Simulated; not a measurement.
# LuPb2, PBE with spin-orbit coupling: a self-consistent calculation at fixed positions

Program: an electronic-structure code (development build), plane waves with its own PAW datasets. The cell matches entry 1522501 of the Crystallography Open Database, at 1.031 times its volume per atom.

## Input

Lengths are in Å, energies in eV and positions fractional. Keys for the starting density, mixing and convergence are left out.

```yaml
crystal:
  lattice:
    - [0.0, 3.743595, 0.0]
    - [3.743595, 0.0, 0.0]
    - [1.871798, 1.871798, -6.626368]
  atoms:
    - { symbol: Lu, position: [0.0, 0.0, 0.0] }
    - { symbol: Pb, position: [0.333, 0.333, 0.334] }
    - { symbol: Pb, position: [0.667, 0.667, 0.666] }
kpoints:
  mp_grid: { grid: [5, 5, 3], shift: [0.0, 0.0, 0.5] }
magnetization:
  noncollinear: true
  spin_orbit: true
scf:
  occupations: { method: fermi_dirac }
hamiltonian:
  pseudopotentials: { kind: paw_fr }
  xc: pbe
basis:
  ecutwfc: 420
```

## Result

- Free energy: -38640.0397 eV per cell, -12880.0132 eV per atom (its zero depends on the PAW datasets)
- Energy extrapolated to zero smearing: -38639.9993 eV per cell
- Valence electrons: 53
- k-points at the start of the run: 24
- Spin: spinor wavefunctions, with every site's spin moment under 0.01 μB

Electrons near each atom are the smooth valence density's integral over a sphere (radii in Å: Lu 1.40, Pb 1.40). The spheres may overlap, only waves up to 11 Å⁻¹ are summed, and the values aren't ionic charges.

| Atom | Electrons |
|---|---|
| Lu 1 | 22.70 |
| Pb 2 | 12.02 |
| Pb 3 | 12.02 |

Long-wave Fourier components of the smooth valence density, as its integral over the cell times exp(-iG·r), in electrons:

| h k l | d, Å | Re | Im |
|---|---|---|---|
| 0 0 1 | 6.626 | 10.5 | 0.00 |
| 0 1 0 | 3.603 | 9.91 | 0.00 |
| 0 1 1 | 3.603 | 9.90 | 0.00 |
| 1 0 0 | 3.603 | 9.91 | 0.00 |
| 1 0 1 | 3.603 | 9.90 | 0.00 |
| 0 0 2 | 3.313 | 9.98 | 0.00 |
| 0 1 2 | 2.856 | 30.8 | 0.00 |
| 0 1 -1 | 2.856 | 30.8 | 0.00 |
| 1 0 2 | 2.856 | 30.8 | 0.00 |
| 1 0 -1 | 2.856 | 30.8 | 0.00 |
| 1 1 1 | 2.647 | 28.7 | 0.00 |
| 1 -1 0 | 2.647 | 28.7 | 0.00 |
| 1 1 2 | 2.458 | 9.09 | 0.00 |
| 1 1 0 | 2.458 | 9.08 | 0.00 |

This state isn't known to be the ground state.
